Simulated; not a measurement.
# Au8Zr16, a composed functional: a self-consistent calculation at fixed positions

Program: an electronic-structure code (development build), plane waves with its own PAW datasets. The cell is a crystal's, with a point defect. It was generated, and needn't be a real material.

## Input

Lengths are in Å, energies in eV and positions fractional. Keys for the starting density, mixing and convergence are left out.

```yaml
crystal:
  lattice:
    - [3.188167, 6.364962, 0.3255]
    - [6.524713, -0.074189, 0.097832]
    - [-0.134828, -3.687079, -11.366429]
  atoms:
    - { symbol: Au, position: [0.322785, 0.072277, 0.156038] }
    - { symbol: Zr, position: [0.843128, 0.084551, 0.660855] }
    - { symbol: Zr, position: [0.329411, 0.573973, 0.163745] }
    - { symbol: Zr, position: [0.825924, 0.582064, 0.68025] }
    - { symbol: Zr, position: [0.815633, 0.340312, 0.154897] }
    - { symbol: Zr, position: [0.333634, 0.327687, 0.656828] }
    - { symbol: Zr, position: [0.825384, 0.833024, 0.153632] }
    - { symbol: Zr, position: [0.318609, 0.837697, 0.657326] }
    - { symbol: Zr, position: [0.658, 0.172641, 0.343326] }
    - { symbol: Zr, position: [0.188834, 0.16045, 0.857077] }
    - { symbol: Zr, position: [0.688025, 0.651316, 0.336691] }
    - { symbol: Zr, position: [0.179841, 0.656351, 0.841665] }
    - { symbol: Zr, position: [0.161352, 0.423356, 0.330887] }
    - { symbol: Zr, position: [0.682849, 0.390257, 0.836105] }
    - { symbol: Zr, position: [0.182556, 0.908197, 0.344344] }
    - { symbol: Zr, position: [0.663526, 0.911901, 0.831484] }
    - { symbol: Au, position: [0.016184, 0.992491, 0.003273] }
    - { symbol: Au, position: [0.49952, 0.018524, 0.504414] }
    - { symbol: Au, position: [0.010127, 0.504683, 0.998294] }
    - { symbol: Au, position: [0.488701, 0.50487, 0.489314] }
    - { symbol: Au, position: [0.481224, 0.253887, 0.988883] }
    - { symbol: Au, position: [0.007323, 0.239244, 0.492043] }
    - { symbol: Zr, position: [0.500071, 0.75958, 0.008981] }
    - { symbol: Au, position: [0.99989, 0.738808, 0.502804] }
kpoints:
  mp_grid: { grid: [3, 3, 2], shift: [0.0, 0.5, 0.5] }
magnetization:
  spin_polarized: false
scf:
  occupations: { method: cold, width: 0.0542 }
  lower_state_search: "off"
hamiltonian:
  pseudopotentials: { kind: paw }
  xc: { exchange: { rpw86: 0.32, b88: 0.68 }, correlation: pbe }
basis:
  ecutwfc: 420
```

## Result

- Free energy: -172924.0855 eV per cell, -7205.1702 eV per atom (its zero depends on the PAW datasets)
- Energy extrapolated to zero smearing: -172924.0851 eV per cell
- Valence electrons: 344
- k-points at the start of the run: 9
- Spin: not polarised

Electrons near each atom are the smooth valence density's integral over a sphere (radii in Å: Au 1.40, Zr 1.40). The spheres may overlap, only waves up to 11 Å⁻¹ are summed, and the values aren't ionic charges.

| Atom | Electrons |
|---|---|
| Au 1 | 17.99 |
| Zr 2 | 10.15 |
| Zr 3 | 10.23 |
| Zr 4 | 10.16 |
| Zr 5 | 10.20 |
| Zr 6 | 10.16 |
| Zr 7 | 10.25 |
| Zr 8 | 10.17 |
| Zr 9 | 10.10 |
| Zr 10 | 10.36 |
| Zr 11 | 10.15 |
| Zr 12 | 10.25 |
| Zr 13 | 10.20 |
| Zr 14 | 10.20 |
| Zr 15 | 10.10 |
| Zr 16 | 10.22 |
| Au 17 | 18.08 |
| Au 18 | 18.06 |
| Au 19 | 18.05 |
| Au 20 | 18.07 |
| Au 21 | 18.14 |
| Au 22 | 18.08 |
| Zr 23 | 10.48 |
| Au 24 | 18.05 |

Long-wave Fourier components of the smooth valence density, as its integral over the cell times exp(-iG·r), in electrons:

| h k l | d, Å | Re | Im |
|---|---|---|---|
| 0 0 1 | 11.193 | -0.74 | -6.14 |
| 1 0 -1 | 6.284 | 11.4 | -7.90 |
| 1 0 0 | 6.002 | 2.97 | -13.6 |
| 0 1 0 | 5.809 | 5.22 | -11.1 |
| 1 1 0 | 5.655 | -8.18 | 4.94 |
| 0 0 2 | 5.596 | 55.6 | -2.81 |
| 1 1 -1 | 5.490 | -0.34 | -1.01 |
| 0 1 1 | 5.481 | 2.47 | -8.01 |
| 1 0 -2 | 5.073 | 13.4 | -8.48 |
| 0 1 -1 | 4.882 | 4.15 | -4.65 |
| 1 1 1 | 4.697 | -12.5 | 4.43 |
| 1 0 1 | 4.655 | -0.57 | -3.69 |
| 1 1 -2 | 4.426 | 6.08 | 5.54 |
| 0 1 2 | 4.348 | 5.05 | -18.0 |

This state isn't known to be the ground state.
